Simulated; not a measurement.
# Rb3BrN, r2SCAN: a self-consistent calculation at fixed positions

Program: an electronic-structure code (development build), plane waves with its own PAW datasets. The cell is a known structure type with other elements put in, at an estimated volume, with no exact symmetry. It was generated, and needn't be a real material.

## Input

Lengths are in Å, energies in eV and positions fractional. Keys for the starting density, mixing and convergence are left out.

```yaml
crystal:
  lattice:
    - [5.43211225, 0.03775283, 0.04040873]
    - [0.03775283, 5.72868816, 0.01415325]
    - [0.04040873, 0.01415325, 5.59725553]
  atoms:
    - { symbol: Rb, position: [0.456031, 0.476903, 0.997531] }
    - { symbol: Rb, position: [0.007689, 0.516558, 0.50591] }
    - { symbol: Rb, position: [0.539937, 0.001671, 0.579019] }
    - { symbol: Br, position: [0.01371, 0.009751, 0.965827] }
    - { symbol: "N", position: [0.504198, 0.464229, 0.504499] }
kpoints:
  mp_grid: { grid: [4, 3, 3], shift: [0.0, 0.0, 0.0] }
magnetization:
  spin_polarized: false
scf:
  occupations: { method: tetrahedron }
  lower_state_search: "off"
hamiltonian:
  pseudopotentials: { kind: paw }
  xc: r2scan
basis:
  ecutwfc: 500
```

## Result

- Free energy: -13013.2649 eV per cell, -2602.6530 eV per atom (its zero depends on the PAW datasets)
- Valence electrons: 39
- k-points at the start of the run: 19
- Spin: not polarised

Electrons near each atom are the smooth valence density's integral over a sphere (radii in Å: Rb 1.40, Br 1.40, N 1.02). The spheres may overlap, only waves up to 11 Å⁻¹ are summed, and the values aren't ionic charges.

| Atom | Electrons |
|---|---|
| Rb 1 | 7.49 |
| Rb 2 | 7.50 |
| Rb 3 | 7.50 |
| Br 4 | 6.08 |
| N 5 | 4.51 |

Long-wave Fourier components of the smooth valence density, as its integral over the cell times exp(-iG·r), in electrons:

| h k l | d, Å | Re | Im |
|---|---|---|---|
| 0 1 0 | 5.728 | -6.01 | -1.79 |
| 0 0 1 | 5.597 | -5.55 | 4.99 |
| 1 0 0 | 5.431 | -5.78 | -0.84 |
| 0 1 1 | 4.013 | 3.80 | 2.55 |
| 0 1 -1 | 3.994 | 3.62 | -3.87 |
| 1 1 0 | 3.968 | 2.83 | 4.76 |
| 1 0 1 | 3.926 | 1.92 | -4.56 |
| 1 -1 0 | 3.915 | 3.15 | 0.58 |
| 1 0 -1 | 3.869 | 2.97 | -1.29 |
| 1 1 1 | 3.259 | 11.8 | -2.48 |
| 1 -1 1 | 3.219 | 12.1 | -0.68 |
| 1 1 -1 | 3.216 | 12.6 | 0.37 |
| 1 -1 -1 | 3.197 | 13.0 | 2.12 |
| 0 2 0 | 2.864 | 17.0 | 1.34 |

This state isn't known to be the ground state.
